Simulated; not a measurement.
# N8Zn4Ge4, PBE: a self-consistent calculation at fixed positions

Program: an electronic-structure code (development build), plane waves with its own PAW datasets. The cell is strained, with displaced atoms. It was generated, and needn't be a real material.

## Input

Lengths are in Å, energies in eV and positions fractional. Keys for the starting density, mixing and convergence are left out.

```yaml
crystal:
  lattice:
    - [5.482415, -0.04049, 0.03017]
    - [-0.047818, 6.465324, 0.046592]
    - [0.028732, 0.037571, 5.113207]
  atoms:
    - { symbol: "N", position: [0.073813, 0.105049, 0.3408] }
    - { symbol: "N", position: [0.905429, 0.877091, 0.848962] }
    - { symbol: "N", position: [0.404279, 0.605036, 0.869646] }
    - { symbol: "N", position: [0.543744, 0.398231, 0.361118] }
    - { symbol: Zn, position: [0.10425, 0.634918, 0.978651] }
    - { symbol: Zn, position: [0.911255, 0.35869, 0.478349] }
    - { symbol: Zn, position: [0.444356, 0.134247, 0.507451] }
    - { symbol: Zn, position: [0.59341, 0.875586, 0.97409] }
    - { symbol: Ge, position: [0.079467, 0.123567, 0.989591] }
    - { symbol: Ge, position: [0.915078, 0.882186, 0.510077] }
    - { symbol: Ge, position: [0.410362, 0.625132, 0.499381] }
    - { symbol: Ge, position: [0.578486, 0.364689, 0.986901] }
    - { symbol: "N", position: [0.103425, 0.644197, 0.391148] }
    - { symbol: "N", position: [0.939474, 0.369474, 0.891631] }
    - { symbol: "N", position: [0.431822, 0.135696, 0.882219] }
    - { symbol: "N", position: [0.568159, 0.854369, 0.383525] }
kpoints:
  mp_grid: { grid: [4, 3, 4], shift: [0.5, 0.5, 0.0] }
magnetization:
  spin_polarized: false
scf:
  occupations: { method: fermi_dirac }
  lower_state_search: "off"
hamiltonian:
  pseudopotentials: { kind: paw }
  xc: pbe
basis:
  ecutwfc: 420
```

## Result

- Free energy: -33527.8195 eV per cell, -2095.4887 eV per atom (its zero depends on the PAW datasets)
- Energy extrapolated to zero smearing: -33527.8195 eV per cell
- Valence electrons: 144
- k-points at the start of the run: 24
- Spin: not polarised

Electrons near each atom are the smooth valence density's integral over a sphere (radii in Å: N 1.02, Zn 1.40, Ge 1.40). The spheres may overlap, only waves up to 11 Å⁻¹ are summed, and the values aren't ionic charges.

| Atom | Electrons |
|---|---|
| N 1 | 5.07 |
| N 2 | 5.18 |
| N 3 | 5.12 |
| N 4 | 5.08 |
| Zn 5 | 12.32 |
| Zn 6 | 11.62 |
| Zn 7 | 12.01 |
| Zn 8 | 12.14 |
| Ge 9 | 14.04 |
| Ge 10 | 14.16 |
| Ge 11 | 14.64 |
| Ge 12 | 13.99 |
| N 13 | 5.02 |
| N 14 | 4.95 |
| N 15 | 5.11 |
| N 16 | 5.00 |

Long-wave Fourier components of the smooth valence density, as the integral over the cell of the density times exp(-iG·r), in electrons:

| h k l | d, Å | Re | Im |
|---|---|---|---|
| 0 1 0 | 6.464 | 1.35 | -0.64 |
| 1 0 0 | 5.482 | -1.96 | -0.91 |
| 0 0 1 | 5.113 | 0.09 | 4.22 |
| 1 -1 0 | 4.212 | 4.21 | 4.15 |
| 1 1 0 | 4.150 | 9.29 | 5.84 |
| 0 1 1 | 4.039 | -1.83 | -4.24 |
| 0 1 -1 | 3.982 | 2.03 | -7.41 |
| 1 0 1 | 3.760 | 0.25 | -2.21 |
| 1 0 -1 | 3.718 | 1.84 | -0.61 |
| 1 -1 -1 | 3.252 | 0.74 | -2.24 |
| 1 1 1 | 3.251 | -6.75 | -4.25 |
| 1 -1 1 | 3.249 | 0.42 | -2.31 |
| 0 2 0 | 3.232 | -3.64 | -0.11 |
| 1 1 -1 | 3.194 | 2.98 | 0.08 |

This state isn't known to be the ground state.
